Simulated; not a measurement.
# Fe2S2, PBE +U: a self-consistent calculation at fixed positions

Program: an electronic-structure code (development build), plane waves with its own PAW datasets. The cell is a known structure type with other elements put in, at an estimated volume. It was generated, and needn't be a real material.

## Input

Lengths are in Å, energies in eV and positions fractional. Keys for the starting density, mixing and convergence are left out.

```yaml
crystal:
  lattice:
    - [2.61837441, 2.61837441, 0.0]
    - [-2.61837441, 2.61837441, 0.0]
    - [0.0, 0.0, 5.23674883]
  symmetry: { detect: false, time_reversal: true }
  atoms:
    - { symbol: Fe, position: [0.0, 0.0, 0.0], spin: 4.0 }
    - { symbol: Fe, position: [0.5, 0.5, 0.5], spin: -4.0 }
    - { symbol: S, position: [0.0, 0.0, 0.5] }
    - { symbol: S, position: [0.5, 0.5, 0.0] }
kpoints:
  mp_grid: { grid: [5, 5, 4], shift: [0.0, 0.0, 0.0] }
magnetization:
  spin_polarized: true
scf:
  occupations: { method: fermi_dirac }
hamiltonian:
  pseudopotentials: { kind: paw }
  xc: pbe
  hubbard:
    projectors: all-electron-ortho-atomic
    sites: [{ species: Fe, l: d, u_eff: 2.2 }]
basis:
  ecutwfc: 420
```

## Result

- Free energy: -10763.5810 eV per cell, -2690.8953 eV per atom (its zero depends on the PAW datasets)
- Energy extrapolated to zero smearing: -10763.5768 eV per cell
- Valence electrons: 44
- k-points at the start of the run: 51
- Spin: collinear
- Total spin moment of the cell: about 0.0 μB

Electrons near each atom are the smooth valence density's integral over a sphere (radii in Å: Fe 1.40, S 1.32). The spheres may overlap, only waves up to 11 Å⁻¹ are summed, and the values aren't ionic charges. The spin moments are the program's own, from other spheres that don't overlap.

| Atom | Electrons | Spin moment, μB |
|---|---|---|
| Fe 1 | 14.97 | 3.55 |
| Fe 2 | 14.97 | -3.55 |
| S 3 | 5.38 | -0.05 |
| S 4 | 5.38 | 0.05 |

Long-wave Fourier components of the smooth valence density, as the integral over the cell of the density times exp(-iG·r), in electrons:

| h k l | d, Å | Re | Im |
|---|---|---|---|
| 0 1 1 | 3.023 | 17.2 | 0.00 |
| 0 1 -1 | 3.023 | 17.4 | 0.00 |
| 1 0 1 | 3.023 | 17.3 | 0.00 |
| 1 0 -1 | 3.023 | 17.3 | 0.00 |
| 0 0 2 | 2.618 | 24.8 | 0.00 |
| 1 1 0 | 2.618 | 24.7 | 0.00 |
| 1 -1 0 | 2.618 | 24.7 | 0.00 |
| 1 1 1 | 2.342 | -0.03 | 0.00 |
| 1 1 -1 | 2.342 | 0.18 | 0.00 |
| 1 -1 1 | 2.342 | -0.18 | 0.00 |
| 1 -1 -1 | 2.342 | 0.03 | 0.00 |
| 1 0 2 | 2.138 | -0.15 | 0.00 |
| 1 0 -2 | 2.138 | 0.15 | 0.00 |
| 1 1 2 | 1.851 | 16.5 | 0.00 |

This state isn't known to be the ground state.
